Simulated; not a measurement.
# Gd3Al7Ag2, PBE: a self-consistent calculation at fixed positions

Program: an electronic-structure code (development build), plane waves with its own PAW datasets. The cell is strained, with displaced atoms. It was generated, and needn't be a real material.

## Input

Lengths are in Å, energies in eV and positions fractional. Keys for the starting density, mixing and convergence are left out.

```yaml
crystal:
  lattice:
    - [2.899539, 4.965362, -0.015092]
    - [-2.792651, 4.90365, 0.067575]
    - [-0.16622, -3.2418, 8.845965]
  atoms:
    - { symbol: Gd, position: [0.003211, 0.939951, 0.990785] }
    - { symbol: Gd, position: [0.18975, 0.101326, 0.428129] }
    - { symbol: Gd, position: [0.915041, 0.749694, 0.563316] }
    - { symbol: Al, position: [0.550905, 0.093457, 0.210267] }
    - { symbol: Al, position: [0.529906, 0.585436, 0.245498] }
    - { symbol: Al, position: [0.04762, 0.658026, 0.253568] }
    - { symbol: Al, position: [0.488971, 0.880379, 0.798186] }
    - { symbol: Al, position: [0.887774, 0.364228, 0.721609] }
    - { symbol: Al, position: [0.480587, 0.369543, 0.722504] }
    - { symbol: Al, position: [0.570133, 0.456042, 0.54852] }
    - { symbol: Ag, position: [0.291972, 0.35811, 0.9893] }
    - { symbol: Ag, position: [0.589599, 0.655818, 0.95938] }
kpoints:
  mp_grid: { grid: [4, 4, 2], shift: [0.0, 0.5, 0.5] }
magnetization:
  spin_polarized: false
scf:
  occupations: { method: fermi_dirac, width: 0.1406 }
  lower_state_search: "off"
hamiltonian:
  pseudopotentials: { kind: paw }
  xc: pbe
basis:
  ecutwfc: 420
```

## Result

- Free energy: -46918.3049 eV per cell, -3909.8587 eV per atom (its zero depends on the PAW datasets)
- Energy extrapolated to zero smearing: -46916.3525 eV per cell
- Valence electrons: 113
- k-points at the start of the run: 16
- Spin: not polarised

Electrons near each atom are the smooth valence density's integral over a sphere (radii in Å: Gd 1.40, Al 1.40, Ag 1.40). The spheres may overlap, only waves up to 11 Å⁻¹ are summed, and the values aren't ionic charges.

| Atom | Electrons |
|---|---|
| Gd 1 | 15.85 |
| Gd 2 | 15.89 |
| Gd 3 | 15.91 |
| Al 4 | 2.05 |
| Al 5 | 2.07 |
| Al 6 | 2.06 |
| Al 7 | 2.80 |
| Al 8 | 2.54 |
| Al 9 | 2.56 |
| Al 10 | 2.62 |
| Ag 11 | 18.22 |
| Ag 12 | 18.45 |

Long-wave Fourier components of the smooth valence density, as its integral over the cell times exp(-iG·r), in electrons:

| h k l | d, Å | Re | Im |
|---|---|---|---|
| 0 0 1 | 8.860 | 19.7 | 6.58 |
| 1 0 0 | 4.873 | 8.77 | -11.4 |
| 1 1 -1 | 4.841 | 16.5 | 4.15 |
| 0 1 0 | 4.829 | 1.94 | 11.4 |
| 1 0 -1 | 4.691 | -8.17 | -1.65 |
| 1 1 0 | 4.642 | -5.25 | 0.38 |
| 0 1 -1 | 4.538 | -3.99 | 8.63 |
| 0 0 2 | 4.430 | 53.5 | 10.4 |
| 0 1 1 | 3.994 | -21.5 | -6.19 |
| 1 0 1 | 3.945 | -26.5 | -3.91 |
| 1 1 -2 | 3.940 | -25.3 | 1.70 |
| 1 0 -2 | 3.670 | -2.94 | -1.91 |
| 1 1 1 | 3.636 | 5.94 | 2.59 |
| 0 1 -2 | 3.542 | -6.13 | 2.48 |

This state isn't known to be the ground state.
